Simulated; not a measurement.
# Na2As4N2K4, PBE with spin-orbit coupling: a self-consistent calculation at fixed positions

Program: an electronic-structure code (development build), plane waves with its own PAW datasets. The cell is a known structure type with other elements put in, at an estimated volume. It was generated, and needn't be a real material.

## Input

Lengths are in Å, energies in eV and positions fractional. Keys for the starting density, mixing and convergence are left out.

```yaml
crystal:
  lattice:
    - [0.0, 0.0, 6.457185]
    - [6.445762, 0.0, 0.0]
    - [3.222881, 7.276935, -3.228593]
  atoms:
    - { symbol: Na, position: [0.25, 0.0, 0.0] }
    - { symbol: Na, position: [0.75, 0.0, 0.0] }
    - { symbol: As, position: [0.60102, 0.61508, 0.20204] }
    - { symbol: As, position: [0.39898, 0.38492, 0.79796] }
    - { symbol: As, position: [0.89898, 0.81712, 0.79796] }
    - { symbol: As, position: [0.10102, 0.18288, 0.20204] }
    - { symbol: "N", position: [0.75, 0.5, 0.0] }
    - { symbol: "N", position: [0.25, 0.5, 0.0] }
    - { symbol: K, position: [0.8239, 0.41513, 0.6478] }
    - { symbol: K, position: [0.1761, 0.58487, 0.3522] }
    - { symbol: K, position: [0.6761, 0.06293, 0.3522] }
    - { symbol: K, position: [0.3239, 0.93707, 0.6478] }
kpoints:
  mp_grid: { grid: [3, 3, 3], shift: [0.0, 0.0, 0.5] }
magnetization:
  noncollinear: true
  spin_orbit: true
scf:
  occupations: { method: fermi_dirac, width: 0.0142 }
hamiltonian:
  pseudopotentials: { kind: paw_fr }
  xc: pbe
basis:
  ecutwfc: 420
```

## Result

- Free energy: -29312.5850 eV per cell, -2442.7154 eV per atom (its zero depends on the PAW datasets)
- Energy extrapolated to zero smearing: -29312.5850 eV per cell
- Valence electrons: 124
- k-points at the start of the run: 27 (the crystal's symmetry wasn't imposed)
- Spin: spinor wavefunctions, with every site's spin moment under 0.01 μB

Electrons near each atom are the smooth valence density's integral over a sphere (radii in Å: Na 1.40, As 1.40, N 1.02, K 1.40). The spheres may overlap, only waves up to 11 Å⁻¹ are summed, and the values aren't ionic charges.

| Atom | Electrons |
|---|---|
| Na 1 | 8.42 |
| Na 2 | 8.42 |
| As 3 | 13.80 |
| As 4 | 13.80 |
| As 5 | 13.80 |
| As 6 | 13.80 |
| N 7 | 4.22 |
| N 8 | 4.22 |
| K 9 | 7.86 |
| K 10 | 7.86 |
| K 11 | 7.86 |
| K 12 | 7.86 |

Long-wave Fourier components of the smooth valence density, as its integral over the cell times exp(-iG·r), in electrons:

| h k l | d, Å | Re | Im |
|---|---|---|---|
| 0 0 1 | 7.277 | 23.9 | 0.00 |
| 0 1 0 | 5.894 | -1.14 | 0.00 |
| 0 1 1 | 5.894 | -1.14 | 0.00 |
| 0 1 2 | 3.876 | 8.82 | 0.00 |
| 0 1 -1 | 3.876 | 8.82 | 0.00 |
| 1 1 -1 | 3.865 | 24.0 | 0.00 |
| 1 -1 -2 | 3.865 | -24.0 | 0.00 |
| 1 1 1 | 3.865 | -24.0 | 0.00 |
| 1 -1 0 | 3.865 | 24.0 | 0.00 |
| 0 0 2 | 3.639 | -22.1 | 0.00 |
| 2 0 -1 | 3.229 | 43.2 | 0.00 |
| 0 2 1 | 3.223 | -38.8 | 0.00 |
| 2 0 -2 | 2.951 | -19.9 | 0.00 |
| 2 0 0 | 2.951 | -19.9 | 0.00 |

This state isn't known to be the ground state.
